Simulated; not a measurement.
# Pb2Bi2Cl2O4, PBE: a self-consistent calculation at fixed positions

Program: an electronic-structure code (development build), plane waves with its own PAW datasets. The cell is strained, with displaced atoms. It was generated, and needn't be a real material.

## Input

Lengths are in Å, energies in eV and positions fractional. Keys for the starting density, mixing and convergence are left out.

```yaml
crystal:
  lattice:
    - [-5.753749, 0.152413, 0.120404]
    - [0.151005, -5.625698, 0.117193]
    - [2.743942, -0.206801, 6.247721]
  atoms:
    - { symbol: Pb, position: [0.373591, 0.780135, 0.7715] }
    - { symbol: Pb, position: [0.582138, 0.27915, 0.209398] }
    - { symbol: Bi, position: [0.135436, 0.707349, 0.219163] }
    - { symbol: Bi, position: [0.941465, 0.265673, 0.851009] }
    - { symbol: Cl, position: [0.758498, 0.776507, 0.522503] }
    - { symbol: Cl, position: [0.264247, 0.234906, 0.467306] }
    - { symbol: O, position: [0.745005, 0.998648, 0.973833] }
    - { symbol: O, position: [0.234196, 0.496833, 0.01148] }
    - { symbol: O, position: [0.253397, 0.975669, 0.005471] }
    - { symbol: O, position: [0.758562, 0.484929, 0.021856] }
kpoints:
  mp_grid: { grid: [4, 3, 3], shift: [0.0, 0.5, 0.0] }
magnetization:
  spin_polarized: false
scf:
  occupations: { method: fermi_dirac }
  lower_state_search: "off"
hamiltonian:
  pseudopotentials: { kind: paw }
  xc: pbe
basis:
  ecutwfc: 420
```

## Result

- Free energy: -53035.6973 eV per cell, -5303.5697 eV per atom (its zero depends on the PAW datasets)
- Energy extrapolated to zero smearing: -53035.6973 eV per cell
- Valence electrons: 96
- k-points at the start of the run: 19
- Spin: not polarised

Electrons near each atom are the smooth valence density's integral over a sphere (radii in Å: Pb 1.40, Bi 1.40, Cl 1.28, O 0.95). The spheres may overlap, only waves up to 11 Å⁻¹ are summed, and the values aren't ionic charges.

| Atom | Electrons |
|---|---|
| Pb 1 | 11.84 |
| Pb 2 | 11.96 |
| Bi 3 | 12.60 |
| Bi 4 | 12.83 |
| Cl 5 | 6.17 |
| Cl 6 | 6.20 |
| O 7 | 5.57 |
| O 8 | 5.75 |
| O 9 | 5.60 |
| O 10 | 5.62 |

Long-wave Fourier components of the smooth valence density, as its integral over the cell times exp(-iG·r), in electrons:

| h k l | d, Å | Re | Im |
|---|---|---|---|
| 0 0 1 | 6.299 | 25.0 | -2.73 |
| 0 1 0 | 5.616 | -2.68 | -0.20 |
| 1 0 0 | 5.314 | 1.67 | -6.71 |
| 1 0 -1 | 5.142 | 6.80 | -1.90 |
| 0 1 1 | 4.285 | -5.22 | 2.09 |
| 0 1 -1 | 4.105 | 0.05 | -12.0 |
| 1 -1 -1 | 3.925 | 9.11 | 3.00 |
| 1 -1 0 | 3.924 | -16.9 | 0.65 |
| 1 1 0 | 3.799 | 9.87 | -0.72 |
| 1 1 -1 | 3.673 | -14.1 | -0.80 |
| 1 0 1 | 3.463 | 2.86 | 3.12 |
| 1 0 -2 | 3.322 | 4.86 | -0.14 |
| 0 0 2 | 3.150 | 0.69 | 2.76 |
| 1 1 1 | 2.951 | 32.9 | -5.97 |

This state isn't known to be the ground state.
